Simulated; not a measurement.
# Ba2Ti2O6, r2SCAN +U: a self-consistent calculation at fixed positions

Program: an electronic-structure code (development build), plane waves with its own PAW datasets. The cell matches entry 1542140 of the Crystallography Open Database, at 1.002 times its volume per atom.

## Input

Lengths are in Å, energies in eV and positions fractional. Keys for the starting density, mixing and convergence are left out.

```yaml
crystal:
  lattice:
    - [3.9984169, 0.0, 3.9984169]
    - [0.0, 3.9984169, 0.0]
    - [3.9984169, 0.0, -3.9984169]
  atoms:
    - { symbol: Ba, position: [0.0, 0.0, 0.0] }
    - { symbol: Ba, position: [0.5, 0.0, 0.5] }
    - { symbol: Ti, position: [0.0, 0.5, 0.5] }
    - { symbol: Ti, position: [0.5, 0.5, 0.0] }
    - { symbol: O, position: [0.25, 0.5, 0.75] }
    - { symbol: O, position: [0.75, 0.5, 0.25] }
    - { symbol: O, position: [0.0, 0.0, 0.5] }
    - { symbol: O, position: [0.5, 0.0, 0.0] }
    - { symbol: O, position: [0.25, 0.5, 0.25] }
    - { symbol: O, position: [0.75, 0.5, 0.75] }
kpoints:
  mp_grid: { grid: [3, 5, 3], shift: [0.5, 0.5, 0.5] }
magnetization:
  spin_polarized: false
scf:
  occupations: { method: fermi_dirac }
hamiltonian:
  pseudopotentials: { kind: paw }
  xc: r2scan
  hubbard:
    projectors: all-electron-ortho-atomic
    sites: [{ species: Ti, l: d, u_eff: 4.49 }]
basis:
  ecutwfc: 500
```

## Result

- Free energy: -20360.0816 eV per cell, -2036.0082 eV per atom (its zero depends on the PAW datasets)
- Energy extrapolated to zero smearing: -20360.0816 eV per cell
- Valence electrons: 80
- k-points at the start of the run: 9
- Spin: not polarised

Electrons near each atom are the smooth valence density's integral over a sphere (radii in Å: Ba 1.40, Ti 1.40, O 0.95). The spheres may overlap, only waves up to 11 Å⁻¹ are summed, and the values aren't ionic charges.

| Atom | Electrons |
|---|---|
| Ba 1 | 7.45 |
| Ba 2 | 7.45 |
| Ti 3 | 11.52 |
| Ti 4 | 11.52 |
| O 5 | 5.77 |
| O 6 | 5.77 |
| O 7 | 5.77 |
| O 8 | 5.77 |
| O 9 | 5.77 |
| O 10 | 5.77 |

Eigenvalues of the Hubbard occupation matrices (for one spin):

- Ti 3 3d: 0.16 0.16 0.16 0.28 0.28
- Ti 4 3d: 0.16 0.16 0.16 0.28 0.28

Long-wave Fourier components of the smooth valence density, as its integral over the cell times exp(-iG·r), in electrons:

| h k l | d, Å | Re | Im |
|---|---|---|---|
| 0 1 0 | 3.998 | -16.9 | 0.00 |
| 1 0 1 | 3.998 | -16.9 | 0.00 |
| 1 0 -1 | 3.998 | -16.9 | 0.00 |
| 0 0 2 | 2.827 | 10.7 | 0.00 |
| 1 1 1 | 2.827 | 10.7 | 0.00 |
| 1 1 -1 | 2.827 | 10.7 | 0.00 |
| 1 -1 1 | 2.827 | 10.7 | 0.00 |
| 1 -1 -1 | 2.827 | 10.7 | 0.00 |
| 2 0 0 | 2.827 | 10.7 | 0.00 |
| 0 1 2 | 2.308 | 14.4 | 0.00 |
| 0 1 -2 | 2.308 | 14.4 | 0.00 |
| 2 1 0 | 2.308 | 14.4 | 0.00 |
| 2 -1 0 | 2.308 | 14.4 | 0.00 |
| 0 2 0 | 1.999 | 29.7 | 0.00 |

This state isn't known to be the ground state.
